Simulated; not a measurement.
# Sr2Se2Cu2Pb2, r2SCAN0: a self-consistent calculation at fixed positions

Program: an electronic-structure code (development build), plane waves with its own PAW datasets. The cell is a known structure type with other elements put in, then strained and with its atoms displaced. It was generated, and needn't be a real material.

## Input

Lengths are in Å, energies in eV and positions fractional. Keys for the starting density, mixing and convergence are left out.

```yaml
crystal:
  lattice:
    - [4.578856, -0.072553, -0.062994]
    - [-0.072553, 4.344808, 0.083817]
    - [-0.137884, 0.183461, 9.270666]
  atoms:
    - { symbol: Sr, position: [0.232682, 0.26727, 0.17683] }
    - { symbol: Sr, position: [0.743634, 0.768785, 0.827924] }
    - { symbol: Se, position: [0.240143, 0.259648, 0.647668] }
    - { symbol: Se, position: [0.734127, 0.732752, 0.329772] }
    - { symbol: Cu, position: [0.217787, 0.751921, 0.001282] }
    - { symbol: Cu, position: [0.748872, 0.260385, 0.002742] }
    - { symbol: Pb, position: [0.285297, 0.785269, 0.488409] }
    - { symbol: Pb, position: [0.718333, 0.282859, 0.496849] }
kpoints:
  mp_grid: { grid: [3, 3, 1], shift: [0, 0, 0] }
magnetization:
  spin_polarized: false
scf:
  occupations: { method: fermi_dirac, width: 0.0236 }
hamiltonian:
  pseudopotentials: { kind: paw }
  xc: r2scan0
basis:
  ecutwfc: 500
```

## Result

The hybrid ran on the mesh above. Its free energy and density were then corrected to a 4×4×2 mesh, by adding the change that an r2SCAN run showed between the two meshes.

- Free energy: -55155.0964 eV per cell, -6894.3870 eV per atom (its zero depends on the PAW datasets)
- Valence electrons: 118
- k-points at the start of the run: 5
- Spin: not polarised

Electrons near each atom are the smooth valence density's integral over a sphere (radii in Å: Sr 1.40, Se 1.40, Cu 1.40, Pb 1.40). The spheres may overlap, only waves up to 11 Å⁻¹ are summed, and the values aren't ionic charges.

| Atom | Electrons |
|---|---|
| Sr 1 | 8.15 |
| Sr 2 | 8.13 |
| Se 3 | 15.27 |
| Se 4 | 15.34 |
| Cu 5 | 18.50 |
| Cu 6 | 18.50 |
| Pb 7 | 12.36 |
| Pb 8 | 12.37 |

Long-wave Fourier components of the smooth valence density, as its integral over the cell times exp(-iG·r), in electrons:

| h k l | d, Å | Re | Im |
|---|---|---|---|
| 0 0 1 | 9.263 | 2.84 | -2.95 |
| 0 0 2 | 4.631 | 35.8 | -0.29 |
| 1 0 0 | 4.576 | -1.13 | 0.42 |
| 0 1 0 | 4.341 | -2.89 | -0.02 |
| 1 0 -1 | 4.148 | -2.53 | 0.86 |
| 1 0 1 | 4.058 | 17.7 | 3.04 |
| 0 1 1 | 3.990 | 11.0 | 3.46 |
| 0 1 -1 | 3.874 | -10.8 | 0.05 |
| 1 0 -2 | 3.301 | 27.7 | 0.34 |
| 0 1 2 | 3.230 | -29.4 | -1.94 |
| 1 0 2 | 3.211 | -27.5 | -4.81 |
| 1 -1 0 | 3.200 | -12.7 | -4.31 |
| 0 1 -2 | 3.108 | 29.0 | -3.43 |
| 1 1 0 | 3.100 | 12.5 | -3.40 |

This state isn't known to be the ground state.
